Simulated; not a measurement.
# Cd2Ti2O6, r2SCAN: a self-consistent calculation at fixed positions

Program: an electronic-structure code (development build), plane waves with its own PAW datasets. The cell is a slab in vacuum. It was generated, and needn't be a real material.

## Input

Lengths are in Å, energies in eV and positions fractional. Keys for the starting density, mixing and convergence are left out.

```yaml
crystal:
  lattice:
    - [6.045221, 0.0, 0.0]
    - [-2.436058, 4.942227, 0.0]
    - [0.0, 0.0, 11.403915]
  atoms:
    - { symbol: Cd, position: [0.894974, 0.591774, 0.268895], spin: 0.0 }
    - { symbol: Cd, position: [0.994993, 0.684119, 0.020923], spin: 0.0 }
    - { symbol: Ti, position: [0.364506, 0.361751, 0.216918], spin: 1.0 }
    - { symbol: Ti, position: [0.482851, 0.941013, 0.088717], spin: 1.0 }
    - { symbol: O, position: [0.699894, 0.677534, 0.147947], spin: 0.0 }
    - { symbol: O, position: [0.592528, 0.573197, 0.352258], spin: 0.0 }
    - { symbol: O, position: [0.641155, 0.165734, 0.2643], spin: 0.0 }
    - { symbol: O, position: [0.1624, 0.624973, 0.167563], spin: 0.0 }
    - { symbol: O, position: [0.050769, 0.04318, 0.310799], spin: 0.0 }
    - { symbol: O, position: [0.229403, 0.069865, 0.057653], spin: 0.0 }
kpoints:
  mp_grid: { grid: [4, 4, 1], shift: [0.5, 0.0, 0.0] }
magnetization:
  spin_polarized: true
scf:
  occupations: { method: fermi_dirac, width: 0.0323 }
hamiltonian:
  pseudopotentials: { kind: paw }
  xc: r2scan
basis:
  ecutwfc: 500
```

## Result

- Free energy: -24949.1465 eV per cell, -2494.9147 eV per atom (its zero depends on the PAW datasets)
- Energy extrapolated to zero smearing: -24949.1406 eV per cell
- Valence electrons: 100
- k-points at the start of the run: 8
- Spin: collinear
- Total spin moment of the cell: about 0.0 μB

Electrons near each atom are the smooth valence density's integral over a sphere (radii in Å: Cd 1.40, Ti 1.40, O 0.95). The spheres may overlap, only waves up to 11 Å⁻¹ are summed, and the values aren't ionic charges. The spin moments are the program's own, from other spheres that don't overlap.

| Atom | Electrons | Spin moment, μB |
|---|---|---|
| Cd 1 | 19.31 | -0.09 |
| Cd 2 | 18.94 | 0.01 |
| Ti 3 | 10.61 | 0.36 |
| Ti 4 | 10.69 | 0.65 |
| O 5 | 5.65 | -0.06 |
| O 6 | 5.47 | -0.63 |
| O 7 | 5.44 | -0.37 |
| O 8 | 5.74 | -0.01 |
| O 9 | 5.37 | -0.76 |
| O 10 | 5.66 | -0.04 |

Long-wave Fourier components of the smooth valence density, as its integral over the cell times exp(-iG·r), in electrons:

| h k l | d, Å | Re | Im |
|---|---|---|---|
| 0 0 1 | 11.404 | 34.3 | -67.1 |
| 0 0 2 | 5.702 | -16.2 | -17.2 |
| 1 0 0 | 5.422 | 13.7 | 3.38 |
| 0 1 0 | 4.942 | -16.2 | 23.4 |
| 1 0 1 | 4.897 | 14.3 | -12.3 |
| 1 0 -1 | 4.897 | 2.01 | -5.54 |
| 1 -1 0 | 4.882 | -2.84 | -35.1 |
| 0 1 1 | 4.535 | 11.1 | 32.7 |
| 0 1 -1 | 4.535 | -5.25 | 1.90 |
| 1 -1 1 | 4.488 | -31.2 | -17.6 |
| 1 -1 -1 | 4.488 | 6.58 | -12.2 |
| 1 0 2 | 3.929 | -5.28 | -3.88 |
| 1 0 -2 | 3.929 | 15.2 | -16.1 |
| 0 0 3 | 3.801 | 16.8 | 5.82 |

This state isn't known to be the ground state.
